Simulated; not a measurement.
# C3Mo2Pr2, PBE: a self-consistent calculation at fixed positions

Program: an electronic-structure code (development build), plane waves with its own PAW datasets. The cell is a known structure type with other elements put in, then strained and with its atoms displaced. It was generated, and needn't be a real material.

## Input

Lengths are in Å, energies in eV and positions fractional. Keys for the starting density, mixing and convergence are left out.

```yaml
crystal:
  lattice:
    - [0.027664, 3.344439, 0.008216]
    - [5.982076, -1.623829, -0.115173]
    - [2.252431, 0.004341, -5.3627]
  atoms:
    - { symbol: C, position: [0.71885, 0.492405, 0.745258] }
    - { symbol: C, position: [0.252892, 0.498571, 0.284711] }
    - { symbol: C, position: [0.010302, 0.00687, 0.998884] }
    - { symbol: Mo, position: [0.152055, 0.292042, 0.643062] }
    - { symbol: Mo, position: [0.824501, 0.696488, 0.349762] }
    - { symbol: Pr, position: [0.379665, 0.790386, 0.841544] }
    - { symbol: Pr, position: [0.596908, 0.210329, 0.16711] }
kpoints:
  mp_grid: { grid: [6, 4, 4], shift: [0.5, 0.0, 0.0] }
magnetization:
  spin_polarized: false
scf:
  occupations: { method: fermi_dirac }
  lower_state_search: "off"
hamiltonian:
  pseudopotentials: { kind: paw }
  xc: pbe
basis:
  ecutwfc: 420
```

## Result

- Free energy: -24534.3610 eV per cell, -3504.9087 eV per atom (its zero depends on the PAW datasets)
- Energy extrapolated to zero smearing: -24534.0719 eV per cell
- Valence electrons: 66
- k-points at the start of the run: 48
- Spin: not polarised

Electrons near each atom are the smooth valence density's integral over a sphere (radii in Å: C 1.06, Mo 1.40, Pr 1.40). The spheres may overlap, only waves up to 11 Å⁻¹ are summed, and the values aren't ionic charges.

| Atom | Electrons |
|---|---|
| C 1 | 3.78 |
| C 2 | 3.97 |
| C 3 | 3.88 |
| Mo 4 | 13.00 |
| Mo 5 | 12.89 |
| Pr 6 | 10.59 |
| Pr 7 | 10.62 |

Long-wave Fourier components of the smooth valence density, as its integral over the cell times exp(-iG·r), in electrons:

| h k l | d, Å | Re | Im |
|---|---|---|---|
| 0 1 0 | 5.484 | -5.33 | -0.61 |
| 0 0 1 | 5.320 | -1.01 | -0.48 |
| 0 1 1 | 4.947 | 12.1 | 1.42 |
| 0 1 -1 | 3.223 | 5.24 | 0.09 |
| 1 0 0 | 3.214 | 1.01 | -0.29 |
| 1 -1 0 | 3.184 | 4.21 | -0.37 |
| 0 2 1 | 2.976 | -7.23 | 0.20 |
| 1 0 1 | 2.900 | 4.67 | 0.50 |
| 0 1 2 | 2.897 | -15.9 | -1.21 |
| 1 -1 -1 | 2.892 | 1.45 | -0.66 |
| 0 2 0 | 2.742 | -13.4 | -0.73 |
| 0 0 2 | 2.660 | -9.49 | 0.85 |
| 1 0 -1 | 2.623 | -15.5 | -0.91 |
| 1 -1 1 | 2.595 | -15.2 | -1.36 |

This state isn't known to be the ground state.
